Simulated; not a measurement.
# SeTb, r2SCANh: a self-consistent calculation at fixed positions

Program: an electronic-structure code (development build), plane waves with its own PAW datasets. The cell is a known structure type with other elements put in, at an estimated volume. It was generated, and needn't be a real material.

## Input

Lengths are in Å, energies in eV and positions fractional. Keys for the starting density, mixing and convergence are left out.

```yaml
crystal:
  lattice:
    - [0.0, 2.844354, 2.844354]
    - [2.844354, 0.0, 2.844354]
    - [2.844354, 2.844354, 0.0]
  atoms:
    - { symbol: Se, position: [0.5, 0.5, 0.5] }
    - { symbol: Tb, position: [0.0, 0.0, 0.0], spin: 6.0 }
kpoints:
  mp_grid: { grid: [6, 6, 6], shift: [0, 0, 0] }
magnetization:
  spin_polarized: true
scf:
  occupations: { method: methfessel_paxton, width: 0.0929 }
hamiltonian:
  pseudopotentials: { kind: paw }
  xc: r2scanh
basis:
  ecutwfc: 500
```

## Result

- Free energy: -15437.7032 eV per cell, -7718.8516 eV per atom (its zero depends on the PAW datasets)
- Energy extrapolated to zero smearing: -15437.7032 eV per cell
- Valence electrons: 35
- k-points at the start of the run: 16
- Spin: collinear
- Total spin moment of the cell: about 6.0 μB

Electrons near each atom are the smooth valence density's integral over a sphere (radii in Å: Se 1.40, Tb 1.40). The spheres may overlap, only waves up to 11 Å⁻¹ are summed, and the values aren't ionic charges. The spin moments are the program's own, from other spheres that don't overlap.

| Atom | Electrons | Spin moment, μB |
|---|---|---|
| Se 1 | 15.33 | -0.03 |
| Tb 2 | 16.71 | 5.98 |

Long-wave Fourier components of the smooth valence density, as its integral over the cell times exp(-iG·r), in electrons:

| h k l | d, Å | Re | Im |
|---|---|---|---|
| 0 0 1 | 3.284 | 0.71 | 0.00 |
| 0 1 0 | 3.284 | 0.71 | 0.00 |
| 1 0 0 | 3.284 | 0.71 | 0.00 |
| 1 1 1 | 3.284 | 0.71 | 0.00 |
| 0 1 1 | 2.844 | 21.5 | 0.00 |
| 1 0 1 | 2.844 | 21.5 | 0.00 |
| 1 1 0 | 2.844 | 21.5 | 0.00 |
| 0 1 -1 | 2.011 | 15.5 | 0.00 |
| 1 0 -1 | 2.011 | 15.5 | 0.00 |
| 1 1 2 | 2.011 | 15.5 | 0.00 |
| 1 2 1 | 2.011 | 15.5 | 0.00 |
| 1 -1 0 | 2.011 | 15.5 | 0.00 |
| 2 1 1 | 2.011 | 15.5 | 0.00 |
| 0 1 2 | 1.715 | -0.53 | 0.00 |

This state isn't known to be the ground state. A hybrid can settle in a wrong state on a partly filled d or f shell, so these values are doubtful.
